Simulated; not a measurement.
# Fe2Ge2O6, PBE: a self-consistent calculation at fixed positions

Program: an electronic-structure code (development build), plane waves with its own PAW datasets. The cell is a known structure type with other elements put in, then strained and with its atoms displaced. It was generated, and needn't be a real material.

## Input

Lengths are in Å, energies in eV and positions fractional. Keys for the starting density, mixing and convergence are left out.

```yaml
crystal:
  lattice:
    - [2.54769, 4.074252, 0.015292]
    - [-2.309244, 3.936585, 0.110182]
    - [-2.476765, 1.333514, 4.382565]
  atoms:
    - { symbol: Fe, position: [0.365157, 0.288471, 0.082092] }
    - { symbol: Fe, position: [0.639352, 0.71972, 0.920852] }
    - { symbol: Ge, position: [0.16267, 0.695699, 0.45684] }
    - { symbol: Ge, position: [0.86233, 0.303204, 0.545701] }
    - { symbol: O, position: [0.550748, 0.243872, 0.712633] }
    - { symbol: O, position: [0.227403, 0.820394, 0.746778] }
    - { symbol: O, position: [0.951004, 0.497689, 0.714344] }
    - { symbol: O, position: [0.431, 0.774803, 0.275035] }
    - { symbol: O, position: [0.783595, 0.175374, 0.26741] }
    - { symbol: O, position: [0.055883, 0.511159, 0.269964] }
kpoints:
  mp_grid: { grid: [5, 5, 4], shift: [0.0, 0.0, 0.0] }
magnetization:
  spin_polarized: false
scf:
  occupations: { method: fermi_dirac }
  lower_state_search: "off"
hamiltonian:
  pseudopotentials: { kind: paw }
  xc: pbe
basis:
  ecutwfc: 420
```

## Result

- Free energy: -20948.2970 eV per cell, -2094.8297 eV per atom (its zero depends on the PAW datasets)
- Energy extrapolated to zero smearing: -20948.2194 eV per cell
- Valence electrons: 96
- k-points at the start of the run: 51
- Spin: not polarised

Electrons near each atom are the smooth valence density's integral over a sphere (radii in Å: Fe 1.40, Ge 1.40, O 0.95). The spheres may overlap, only waves up to 11 Å⁻¹ are summed, and the values aren't ionic charges.

| Atom | Electrons |
|---|---|
| Fe 1 | 16.53 |
| Fe 2 | 16.47 |
| Ge 3 | 16.07 |
| Ge 4 | 15.75 |
| O 5 | 5.94 |
| O 6 | 5.94 |
| O 7 | 5.96 |
| O 8 | 5.95 |
| O 9 | 5.91 |
| O 10 | 5.92 |

Long-wave Fourier components of the smooth valence density, as its integral over the cell times exp(-iG·r), in electrons:

| h k l | d, Å | Re | Im |
|---|---|---|---|
| 0 0 1 | 4.310 | -2.76 | -0.19 |
| 1 0 0 | 4.022 | -2.30 | -1.58 |
| 0 1 1 | 3.914 | -2.05 | 0.68 |
| 1 1 0 | 3.785 | -0.22 | -0.04 |
| 1 0 -1 | 3.587 | -15.0 | 0.42 |
| 1 1 1 | 3.452 | -12.4 | 0.20 |
| 0 1 0 | 3.351 | -16.2 | 0.38 |
| 0 1 2 | 2.590 | -32.2 | 1.71 |
| 1 0 1 | 2.552 | -30.6 | 0.79 |
| 1 1 -1 | 2.474 | -28.9 | 1.26 |
| 1 -1 -1 | 2.424 | 25.8 | -1.24 |
| 2 1 0 | 2.396 | 25.1 | -3.45 |
| 1 2 1 | 2.280 | 25.3 | -2.30 |
| 1 0 -2 | 2.229 | 4.46 | 0.71 |

This state isn't known to be the ground state.
